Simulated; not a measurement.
# Cr8Zr4, a composed functional +U: a self-consistent calculation at fixed positions

Program: an electronic-structure code (development build), plane waves with its own PAW datasets. The cell is strained, with displaced atoms. It was generated, and needn't be a real material.

## Input

Lengths are in Å, energies in eV and positions fractional. Keys for the starting density, mixing and convergence are left out.

```yaml
crystal:
  lattice:
    - [2.588497, 4.487786, 0.005079]
    - [-2.619586, 4.505735, 0.018216]
    - [-0.021302, 0.021809, 8.3961]
  atoms:
    - { symbol: Cr, position: [0.823622, 0.852134, 0.254088] }
    - { symbol: Cr, position: [0.19944, 0.6815, 0.775589] }
    - { symbol: Cr, position: [0.338935, 0.802037, 0.273142] }
    - { symbol: Cr, position: [0.103957, 0.17751, 0.728883] }
    - { symbol: Cr, position: [0.841119, 0.374603, 0.220996] }
    - { symbol: Cr, position: [0.663291, 0.165199, 0.716103] }
    - { symbol: Zr, position: [0.321064, 0.334516, 0.054091] }
    - { symbol: Zr, position: [0.666498, 0.667818, 0.587189] }
    - { symbol: Zr, position: [0.340586, 0.312945, 0.466199] }
    - { symbol: Zr, position: [0.653497, 0.705913, 0.945183] }
    - { symbol: Cr, position: [0.074812, 0.944557, 0.998321] }
    - { symbol: Cr, position: [0.973159, 0.010972, 0.513135] }
kpoints:
  mp_grid: { grid: [4, 4, 2], shift: [0.0, 0.0, 0.0] }
magnetization:
  spin_polarized: false
scf:
  occupations: { method: fermi_dirac }
  lower_state_search: "off"
hamiltonian:
  pseudopotentials: { kind: paw }
  xc: { exchange: r2scan, correlation: pbe }
  hubbard:
    projectors: all-electron-ortho-atomic
    sites: [{ species: Cr, l: d, u_eff: 5.63 }]
basis:
  ecutwfc: 500
```

## Result

- Free energy: -43783.0966 eV per cell, -3648.5914 eV per atom (its zero depends on the PAW datasets)
- Energy extrapolated to zero smearing: -43782.9477 eV per cell
- Valence electrons: 160
- k-points at the start of the run: 20
- Spin: not polarised

Electrons near each atom are the smooth valence density's integral over a sphere (radii in Å: Cr 1.40, Zr 1.40). The spheres may overlap, only waves up to 11 Å⁻¹ are summed, and the values aren't ionic charges.

| Atom | Electrons |
|---|---|
| Cr 1 | 13.46 |
| Cr 2 | 13.77 |
| Cr 3 | 13.43 |
| Cr 4 | 13.81 |
| Cr 5 | 13.49 |
| Cr 6 | 13.88 |
| Zr 7 | 10.07 |
| Zr 8 | 10.14 |
| Zr 9 | 10.12 |
| Zr 10 | 10.16 |
| Cr 11 | 13.61 |
| Cr 12 | 13.83 |

Eigenvalues of the Hubbard occupation matrices (for one spin):

- Cr 1 3d: 0.07 0.10 0.58 0.88 0.90
- Cr 2 3d: 0.11 0.14 0.65 0.81 0.87
- Cr 3 3d: 0.10 0.11 0.49 0.90 0.91
- Cr 4 3d: 0.12 0.14 0.58 0.85 0.86
- Cr 5 3d: 0.09 0.09 0.73 0.80 0.88
- Cr 6 3d: 0.12 0.16 0.66 0.81 0.86
- Cr 11 3d: 0.17 0.24 0.27 0.90 0.91
- Cr 12 3d: 0.10 0.13 0.66 0.82 0.87

Long-wave Fourier components of the smooth valence density, as the integral over the cell of the density times exp(-iG·r), in electrons:

| h k l | d, Å | Re | Im |
|---|---|---|---|
| 0 0 1 | 8.396 | -1.68 | 4.46 |
| 0 1 0 | 4.520 | 16.8 | 5.81 |
| 1 1 0 | 4.497 | 19.9 | -3.36 |
| 1 0 0 | 4.493 | 16.4 | -1.55 |
| 0 0 2 | 4.198 | -18.3 | -9.80 |
| 0 1 1 | 3.992 | 5.96 | 12.0 |
| 1 1 1 | 3.973 | -7.48 | 3.43 |
| 0 1 -1 | 3.969 | -15.7 | 4.76 |
| 1 0 -1 | 3.965 | -6.54 | -7.72 |
| 1 0 1 | 3.959 | 9.48 | -5.92 |
| 1 1 -1 | 3.955 | 5.39 | -9.29 |
| 0 1 2 | 3.087 | -10.1 | -1.57 |
| 1 1 2 | 3.076 | -6.78 | 5.98 |
| 1 0 -2 | 3.070 | -11.3 | -4.36 |

A later search on this cell and these settings reached a state 4.5 meV per atom lower, so the state above isn't the ground state. Spin polarisation was switched off, and a magnetic state may lie much lower.
